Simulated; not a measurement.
# Te8Sc2, r2SCAN: a self-consistent calculation at fixed positions

Program: an electronic-structure code (development build), plane waves with its own PAW datasets. The cell is a known structure type with other elements put in, at an estimated volume. It was generated, and needn't be a real material.

## Input

Lengths are in Å, energies in eV and positions fractional. Keys for the starting density, mixing and convergence are left out.

```yaml
crystal:
  lattice:
    - [6.398262, 0.0, 0.0]
    - [0.0, 6.398262, 0.0]
    - [0.0, 0.0, 6.876402]
  atoms:
    - { symbol: Te, position: [0.23566, 0.0916, 0.0] }
    - { symbol: Te, position: [0.9084, 0.23566, 0.0] }
    - { symbol: Te, position: [0.76434, 0.9084, 0.0] }
    - { symbol: Te, position: [0.0916, 0.76434, 0.0] }
    - { symbol: Te, position: [0.23566, 0.9084, 0.5] }
    - { symbol: Te, position: [0.9084, 0.76434, 0.5] }
    - { symbol: Te, position: [0.76434, 0.0916, 0.5] }
    - { symbol: Te, position: [0.0916, 0.23566, 0.5] }
    - { symbol: Sc, position: [0.0, 0.0, 0.25] }
    - { symbol: Sc, position: [0.0, 0.0, 0.75] }
kpoints:
  mp_grid: { grid: [3, 3, 3], shift: [0.0, 0.0, 0.5] }
magnetization:
  spin_polarized: false
scf:
  occupations: { method: fermi_dirac }
  lower_state_search: "off"
hamiltonian:
  pseudopotentials: { kind: paw }
  xc: r2scan
basis:
  ecutwfc: 500
```

## Result

- Free energy: -60202.6773 eV per cell, -6020.2677 eV per atom (its zero depends on the PAW datasets)
- Energy extrapolated to zero smearing: -60202.5913 eV per cell
- Valence electrons: 150
- k-points at the start of the run: 6
- Spin: not polarised

Electrons near each atom are the smooth valence density's integral over a sphere (radii in Å: Te 1.40, Sc 1.40). The spheres may overlap, only waves up to 11 Å⁻¹ are summed, and the values aren't ionic charges.

| Atom | Electrons |
|---|---|
| Te 1 | 15.10 |
| Te 2 | 15.10 |
| Te 3 | 15.10 |
| Te 4 | 15.10 |
| Te 5 | 15.10 |
| Te 6 | 15.10 |
| Te 7 | 15.10 |
| Te 8 | 15.10 |
| Sc 9 | 12.05 |
| Sc 10 | 12.05 |

Long-wave Fourier components of the smooth valence density, as its integral over the cell times exp(-iG·r), in electrons:

| h k l | d, Å | Re | Im |
|---|---|---|---|
| 0 1 0 | 6.398 | 70.9 | 0.00 |
| 1 0 0 | 6.398 | 70.9 | 0.00 |
| 1 1 0 | 4.524 | 24.6 | 0.00 |
| 1 -1 0 | 4.524 | 24.6 | 0.00 |
| 0 0 2 | 3.438 | 68.9 | 0.00 |
| 0 2 0 | 3.199 | -8.92 | 0.00 |
| 2 0 0 | 3.199 | -8.92 | 0.00 |
| 0 1 2 | 3.029 | 21.9 | 0.00 |
| 0 1 -2 | 3.029 | 21.9 | 0.00 |
| 1 0 2 | 3.029 | 21.9 | 0.00 |
| 1 0 -2 | 3.029 | 21.9 | 0.00 |
| 1 2 0 | 2.861 | -15.7 | 0.00 |
| 1 -2 0 | 2.861 | -15.7 | 0.00 |
| 2 1 0 | 2.861 | -15.7 | 0.00 |

This state isn't known to be the ground state.
